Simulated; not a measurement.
# Fe2Ti2O6, a composed functional: a self-consistent calculation at fixed positions

Program: an electronic-structure code (development build), plane waves with its own PAW datasets. The cell matches entry 9000910 of the Crystallography Open Database, at 0.981 times its volume per atom.

## Input

Lengths are in Å, energies in eV and positions fractional. Keys for the starting density, mixing and convergence are left out.

```yaml
crystal:
  lattice:
    - [2.55430577, 1.4747325, 4.71161403]
    - [-2.55430577, 1.4747325, 4.71161403]
    - [0.0, -2.94945506, 4.71161403]
  atoms:
    - { symbol: Fe, position: [0.35732, 0.35732, 0.35732] }
    - { symbol: Fe, position: [0.64268, 0.64268, 0.64268] }
    - { symbol: Ti, position: [0.14748, 0.14748, 0.14748] }
    - { symbol: Ti, position: [0.85252, 0.85252, 0.85252] }
    - { symbol: O, position: [0.56342, 0.95099, 0.21984] }
    - { symbol: O, position: [0.21984, 0.56342, 0.95099] }
    - { symbol: O, position: [0.95099, 0.21984, 0.56342] }
    - { symbol: O, position: [0.43658, 0.04901, 0.78016] }
    - { symbol: O, position: [0.78016, 0.43658, 0.04901] }
    - { symbol: O, position: [0.04901, 0.78016, 0.43658] }
kpoints:
  mp_grid: { grid: [4, 4, 4], shift: [0.0, 0.0, 0.0] }
magnetization:
  spin_polarized: false
scf:
  occupations: { method: fermi_dirac }
  lower_state_search: "off"
hamiltonian:
  pseudopotentials: { kind: paw }
  xc: { exchange: { rpw86: 0.21, b88: 0.79 }, correlation: lyp }
basis:
  ecutwfc: 420
```

## Result

- Free energy: -17430.2345 eV per cell, -1743.0235 eV per atom (its zero depends on the PAW datasets)
- Energy extrapolated to zero smearing: -17430.1144 eV per cell
- Valence electrons: 92
- k-points at the start of the run: 14
- Spin: not polarised

Electrons near each atom are the smooth valence density's integral over a sphere (radii in Å: Fe 1.40, Ti 1.40, O 0.95). The spheres may overlap, only waves up to 11 Å⁻¹ are summed, and the values aren't ionic charges.

| Atom | Electrons |
|---|---|
| Fe 1 | 15.49 |
| Fe 2 | 15.49 |
| Ti 3 | 11.99 |
| Ti 4 | 11.99 |
| O 5 | 5.73 |
| O 6 | 5.73 |
| O 7 | 5.73 |
| O 8 | 5.73 |
| O 9 | 5.73 |
| O 10 | 5.73 |

Long-wave Fourier components of the smooth valence density, as its integral over the cell times exp(-iG·r), in electrons:

| h k l | d, Å | Re | Im |
|---|---|---|---|
| 1 1 1 | 4.712 | 3.84 | 0.00 |
| 1 0 0 | 4.222 | -3.49 | 0.00 |
| 0 0 1 | 4.222 | -3.49 | 0.00 |
| 0 1 0 | 4.222 | -3.49 | 0.00 |
| 1 0 1 | 3.750 | -13.3 | 0.00 |
| 0 1 1 | 3.750 | -13.3 | 0.00 |
| 1 1 0 | 3.750 | -13.3 | 0.00 |
| 1 1 2 | 2.761 | -28.7 | 0.00 |
| 2 1 1 | 2.761 | -28.7 | 0.00 |
| 1 2 1 | 2.761 | -28.7 | 0.00 |
| 1 0 -1 | 2.554 | 21.8 | 0.00 |
| 1 -1 0 | 2.554 | 21.8 | 0.00 |
| 0 1 -1 | 2.554 | 21.8 | 0.00 |
| 1 2 2 | 2.382 | 2.36 | 0.00 |

This state isn't known to be the ground state.
